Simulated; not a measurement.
# CYb3In, r2SCAN with spin-orbit coupling: a self-consistent calculation at fixed positions

Program: an electronic-structure code (development build), plane waves with its own PAW datasets. The cell is a known structure type with other elements put in, at an estimated volume. It was generated, and needn't be a real material.

## Input

Lengths are in Å, energies in eV and positions fractional. Keys for the starting density, mixing and convergence are left out.

```yaml
crystal:
  lattice:
    - [4.709645, 0.0, 0.0]
    - [0.0, 4.709645, 0.0]
    - [0.0, 0.0, 4.709645]
  atoms:
    - { symbol: C, position: [0.5, 0.5, 0.5] }
    - { symbol: Yb, position: [0.5, 0.5, 0.0] }
    - { symbol: Yb, position: [0.0, 0.5, 0.5] }
    - { symbol: Yb, position: [0.5, 0.0, 0.5] }
    - { symbol: In, position: [0.0, 0.0, 0.0] }
kpoints:
  mp_grid: { grid: [4, 4, 4], shift: [0.5, 0.5, 0.5] }
magnetization:
  noncollinear: true
  spin_orbit: true
scf:
  occupations: { method: fermi_dirac }
hamiltonian:
  pseudopotentials: { kind: paw_fr }
  xc: r2scan
basis:
  ecutwfc: 500
```

## Result

- Free energy: -47201.7760 eV per cell, -9440.3552 eV per atom (its zero depends on the PAW datasets)
- Energy extrapolated to zero smearing: -47201.5232 eV per cell
- Valence electrons: 89
- k-points at the start of the run: 4
- Spin: spinor wavefunctions, with every site's spin moment under 0.01 μB

Electrons near each atom are the smooth valence density's integral over a sphere (radii in Å: C 1.06, Yb 1.40, In 1.40). The spheres may overlap, only waves up to 11 Å⁻¹ are summed, and the values aren't ionic charges.

| Atom | Electrons |
|---|---|
| C 1 | 3.88 |
| Yb 2 | 22.14 |
| Yb 3 | 22.14 |
| Yb 4 | 22.14 |
| In 5 | 11.61 |

Long-wave Fourier components of the smooth valence density, as its integral over the cell times exp(-iG·r), in electrons:

| h k l | d, Å | Re | Im |
|---|---|---|---|
| 0 0 1 | 4.710 | -13.2 | 0.00 |
| 0 1 0 | 4.710 | -13.2 | 0.00 |
| 1 0 0 | 4.710 | -13.2 | 0.00 |
| 0 1 1 | 3.330 | -6.24 | 0.00 |
| 0 1 -1 | 3.330 | -6.24 | 0.00 |
| 1 0 1 | 3.330 | -6.24 | 0.00 |
| 1 0 -1 | 3.330 | -6.24 | 0.00 |
| 1 1 0 | 3.330 | -6.24 | 0.00 |
| 1 -1 0 | 3.330 | -6.24 | 0.00 |
| 1 1 1 | 2.719 | 50.8 | 0.00 |
| 1 1 -1 | 2.719 | 50.8 | 0.00 |
| 1 -1 1 | 2.719 | 50.8 | 0.00 |
| 1 -1 -1 | 2.719 | 50.8 | 0.00 |
| 0 0 2 | 2.355 | 49.1 | 0.00 |

This state isn't known to be the ground state.
